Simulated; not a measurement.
# Ga4S8H4, PBE: a self-consistent calculation at fixed positions

Program: an electronic-structure code (development build), plane waves with its own PAW datasets. The cell is a known structure type with other elements put in, then strained and with its atoms displaced. It was generated, and needn't be a real material.

## Input

Lengths are in Å, energies in eV and positions fractional. Keys for the starting density, mixing and convergence are left out.

```yaml
crystal:
  lattice:
    - [5.76621, -0.015689, 0.034922]
    - [2.898196, -5.530578, -0.026949]
    - [0.50903, -0.075078, -8.979475]
  atoms:
    - { symbol: Ga, position: [0.354921, 0.72598, 0.445531] }
    - { symbol: Ga, position: [0.92986, 0.761769, 0.077061] }
    - { symbol: Ga, position: [0.65489, 0.267292, 0.572055] }
    - { symbol: Ga, position: [0.066033, 0.283349, 0.922192] }
    - { symbol: S, position: [0.969628, 0.771472, 0.42494] }
    - { symbol: S, position: [0.268325, 0.78468, 0.094257] }
    - { symbol: S, position: [0.007474, 0.224341, 0.570448] }
    - { symbol: S, position: [0.72995, 0.215302, 0.933241] }
    - { symbol: S, position: [0.452757, 0.631582, 0.647696] }
    - { symbol: S, position: [0.92103, 0.625443, 0.856049] }
    - { symbol: S, position: [0.584413, 0.342304, 0.361709] }
    - { symbol: S, position: [0.081903, 0.360752, 0.139485] }
    - { symbol: H, position: [0.415, 0.896928, 0.370367] }
    - { symbol: H, position: [0.678114, 0.876602, 0.128835] }
    - { symbol: H, position: [0.578733, 0.128583, 0.617367] }
    - { symbol: H, position: [0.301291, 0.132191, 0.869972] }
kpoints:
  mp_grid: { grid: [4, 3, 2], shift: [0.5, 0.0, 0.0] }
magnetization:
  spin_polarized: false
scf:
  occupations: { method: fermi_dirac, width: 0.1455 }
  lower_state_search: "off"
hamiltonian:
  pseudopotentials: { kind: paw }
  xc: pbe
basis:
  ecutwfc: 420
```

## Result

- Free energy: -22397.9673 eV per cell, -1399.8730 eV per atom (its zero depends on the PAW datasets)
- Energy extrapolated to zero smearing: -22397.4576 eV per cell
- Valence electrons: 104
- k-points at the start of the run: 12
- Spin: not polarised

Electrons near each atom are the smooth valence density's integral over a sphere (radii in Å: Ga 1.40, S 1.32, H 0.66). The spheres may overlap, only waves up to 11 Å⁻¹ are summed, and the values aren't ionic charges.

| Atom | Electrons |
|---|---|
| Ga 1 | 13.32 |
| Ga 2 | 13.04 |
| Ga 3 | 13.97 |
| Ga 4 | 13.50 |
| S 5 | 5.14 |
| S 6 | 5.22 |
| S 7 | 5.37 |
| S 8 | 5.12 |
| S 9 | 5.64 |
| S 10 | 5.51 |
| S 11 | 5.50 |
| S 12 | 5.35 |
| H 13 | 0.74 |
| H 14 | 0.78 |
| H 15 | 0.94 |
| H 16 | 0.81 |

Long-wave Fourier components of the smooth valence density, as its integral over the cell times exp(-iG·r), in electrons:

| h k l | d, Å | Re | Im |
|---|---|---|---|
| 0 0 1 | 8.982 | -1.16 | 0.60 |
| 0 1 0 | 5.522 | -10.5 | -0.71 |
| 1 1 0 | 5.116 | 15.0 | 0.65 |
| 1 0 0 | 5.097 | 12.4 | 2.11 |
| 0 1 1 | 4.739 | 19.0 | -2.66 |
| 0 1 -1 | 4.670 | -16.3 | 2.17 |
| 1 1 1 | 4.549 | -22.6 | 1.01 |
| 1 0 1 | 4.505 | 24.5 | -1.32 |
| 0 0 2 | 4.491 | 32.7 | -2.14 |
| 1 0 -1 | 4.364 | 36.2 | -0.07 |
| 1 1 -1 | 4.348 | -36.8 | 1.94 |
| 0 1 2 | 3.512 | 3.23 | -2.15 |
| 1 1 2 | 3.466 | 21.1 | -3.82 |
| 0 1 -2 | 3.457 | -2.31 | 2.49 |

This state isn't known to be the ground state.
